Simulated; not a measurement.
# Bi2TePS, PBE with spin-orbit coupling: a self-consistent calculation at fixed positions

Program: an electronic-structure code (development build), plane waves with its own PAW datasets. The cell is a crystal's, with a point defect. It was generated, and needn't be a real material.

## Input

Lengths are in Å, energies in eV and positions fractional. Keys for the starting density, mixing and convergence are left out.

```yaml
crystal:
  lattice:
    - [4.225249, 0.004979, 0.010668]
    - [-2.108312, 3.609499, 0.017922]
    - [-2.086275, 1.264219, 9.930731]
  atoms:
    - { symbol: Bi, position: [0.091111, 0.887398, 0.347885] }
    - { symbol: Bi, position: [0.92538, 0.131269, 0.683553] }
    - { symbol: Te, position: [0.712181, 0.273786, 0.162628] }
    - { symbol: P, position: [0.309204, 0.667592, 0.84681] }
    - { symbol: S, position: [0.509512, 0.473379, 0.501399] }
kpoints:
  mp_grid: { grid: [5, 5, 2], shift: [0.0, 0.0, 0.0] }
magnetization:
  noncollinear: true
  spin_orbit: true
scf:
  occupations: { method: fermi_dirac }
hamiltonian:
  pseudopotentials: { kind: paw_fr }
  xc: pbe
basis:
  ecutwfc: 420
```

## Result

- Free energy: -33516.5211 eV per cell, -6703.3042 eV per atom (its zero depends on the PAW datasets)
- Energy extrapolated to zero smearing: -33516.4656 eV per cell
- Valence electrons: 57
- k-points at the start of the run: 26
- Spin: spinor wavefunctions, with every site's spin moment under 0.01 μB

Electrons near each atom are the smooth valence density's integral over a sphere (radii in Å: Bi 1.40, Te 1.40, P 1.39, S 1.32). The spheres may overlap, only waves up to 11 Å⁻¹ are summed, and the values aren't ionic charges.

| Atom | Electrons |
|---|---|
| Bi 1 | 12.77 |
| Bi 2 | 12.73 |
| Te 3 | 14.03 |
| P 4 | 4.05 |
| S 5 | 5.26 |

Long-wave Fourier components of the smooth valence density, as its integral over the cell times exp(-iG·r), in electrons:

| h k l | d, Å | Re | Im |
|---|---|---|---|
| 0 0 1 | 9.928 | -8.75 | -7.71 |
| 0 0 2 | 4.964 | -14.1 | -5.97 |
| 1 0 0 | 3.628 | 9.37 | 7.63 |
| 1 -1 -1 | 3.617 | 8.54 | -6.28 |
| 0 1 0 | 3.580 | 7.24 | -9.88 |
| 1 -1 0 | 3.537 | -2.97 | -2.92 |
| 1 0 -1 | 3.537 | -8.97 | 2.54 |
| 0 1 1 | 3.520 | -4.35 | -4.10 |
| 0 0 3 | 3.309 | 1.38 | -5.20 |
| 1 0 1 | 3.292 | -3.30 | 7.45 |
| 1 -1 -2 | 3.275 | -3.74 | -9.91 |
| 0 1 -1 | 3.233 | -4.80 | -4.73 |
| 0 1 2 | 3.106 | -26.9 | 7.74 |
| 1 -1 1 | 3.105 | -28.1 | 7.71 |

This state isn't known to be the ground state.
